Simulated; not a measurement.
# Ir4C2B4Ce2, a composed functional +U: a self-consistent calculation at fixed positions

Program: an electronic-structure code (development build), plane waves with its own PAW datasets. The cell is strained, with displaced atoms. It was generated, and needn't be a real material.

## Input

Lengths are in Å, energies in eV and positions fractional. Keys for the starting density, mixing and convergence are left out.

```yaml
crystal:
  lattice:
    - [-0.105074, 7.586128, -0.20662]
    - [4.014208, -0.052537, -0.001872]
    - [1.983354, 2.009258, -5.253459]
  atoms:
    - { symbol: Ir, position: [0.369792, 0.23997, 0.492315] }
    - { symbol: Ir, position: [0.880845, 0.247146, 0.489159] }
    - { symbol: Ir, position: [0.12591, 0.749856, 0.496245] }
    - { symbol: Ir, position: [0.620053, 0.753593, 0.511822] }
    - { symbol: C, position: [0.011064, 0.002047, 0.981143] }
    - { symbol: C, position: [0.50006, 0.993499, 0.00458] }
    - { symbol: B, position: [0.072208, 0.156044, 0.71447] }
    - { symbol: B, position: [0.566614, 0.134397, 0.720127] }
    - { symbol: B, position: [0.424902, 0.847579, 0.292598] }
    - { symbol: B, position: [0.925412, 0.862736, 0.291531] }
    - { symbol: Ce, position: [0.251512, 0.511624, 0.985716] }
    - { symbol: Ce, position: [0.755047, 0.498406, 0.994295] }
kpoints:
  mp_grid: { grid: [3, 5, 4], shift: [0.5, 0.5, 0.0] }
magnetization:
  spin_polarized: false
scf:
  occupations: { method: fermi_dirac }
hamiltonian:
  pseudopotentials: { kind: paw }
  xc: { exchange: slater, correlation: pbe }
  hubbard:
    projectors: all-electron-ortho-atomic
    sites:
      - { species: Ce, l: f, u_eff: 2.31 }
      - { species: Ir, l: d, u_eff: 3.33 }
basis:
  ecutwfc: 420
```

## Result

- Free energy: -60011.0014 eV per cell, -5000.9168 eV per atom (its zero depends on the PAW datasets)
- Energy extrapolated to zero smearing: -60010.8801 eV per cell
- Valence electrons: 112
- k-points at the start of the run: 31
- Spin: not polarised

Electrons near each atom are the smooth valence density's integral over a sphere (radii in Å: Ir 1.40, C 1.06, B 1.15, Ce 1.40). The spheres may overlap, only waves up to 11 Å⁻¹ are summed, and the values aren't ionic charges.

| Atom | Electrons |
|---|---|
| Ir 1 | 16.31 |
| Ir 2 | 16.27 |
| Ir 3 | 16.34 |
| Ir 4 | 16.27 |
| C 5 | 4.10 |
| C 6 | 4.09 |
| B 7 | 3.61 |
| B 8 | 3.33 |
| B 9 | 3.43 |
| B 10 | 3.20 |
| Ce 11 | 9.22 |
| Ce 12 | 9.19 |

Eigenvalues of the Hubbard occupation matrices (for one spin):

- Ir 1 5d: 0.70 0.81 0.81 0.82 0.84
- Ir 2 5d: 0.70 0.81 0.81 0.82 0.84
- Ir 3 5d: 0.70 0.81 0.81 0.82 0.84
- Ir 4 5d: 0.70 0.81 0.82 0.82 0.83
- Ce 11 4f: 0.02 0.02 0.03 0.04 0.06 0.14 0.16
- Ce 12 4f: 0.02 0.02 0.03 0.04 0.06 0.14 0.16

Long-wave Fourier components of the smooth valence density, as its integral over the cell times exp(-iG·r), in electrons:

| h k l | d, Å | Re | Im |
|---|---|---|---|
| 1 0 0 | 6.997 | 0.54 | -1.52 |
| 1 0 1 | 5.255 | -0.49 | 0.16 |
| 0 0 1 | 5.195 | -35.1 | 0.50 |
| 0 1 1 | 3.746 | -5.44 | -0.22 |
| 0 1 0 | 3.741 | -1.04 | 0.48 |
| 2 0 1 | 3.622 | -0.72 | -0.29 |
| 1 0 -1 | 3.564 | 0.06 | 1.38 |
| 1 -1 0 | 3.548 | -0.93 | 0.94 |
| 2 0 0 | 3.499 | -1.18 | 0.17 |
| 1 1 1 | 3.474 | 1.43 | -0.13 |
| 1 -1 -1 | 3.155 | 0.55 | -1.80 |
| 1 1 0 | 3.096 | -0.52 | -1.38 |
| 1 0 2 | 2.816 | 1.78 | 1.36 |
| 2 -1 0 | 2.792 | -20.1 | -0.11 |

This state isn't known to be the ground state.
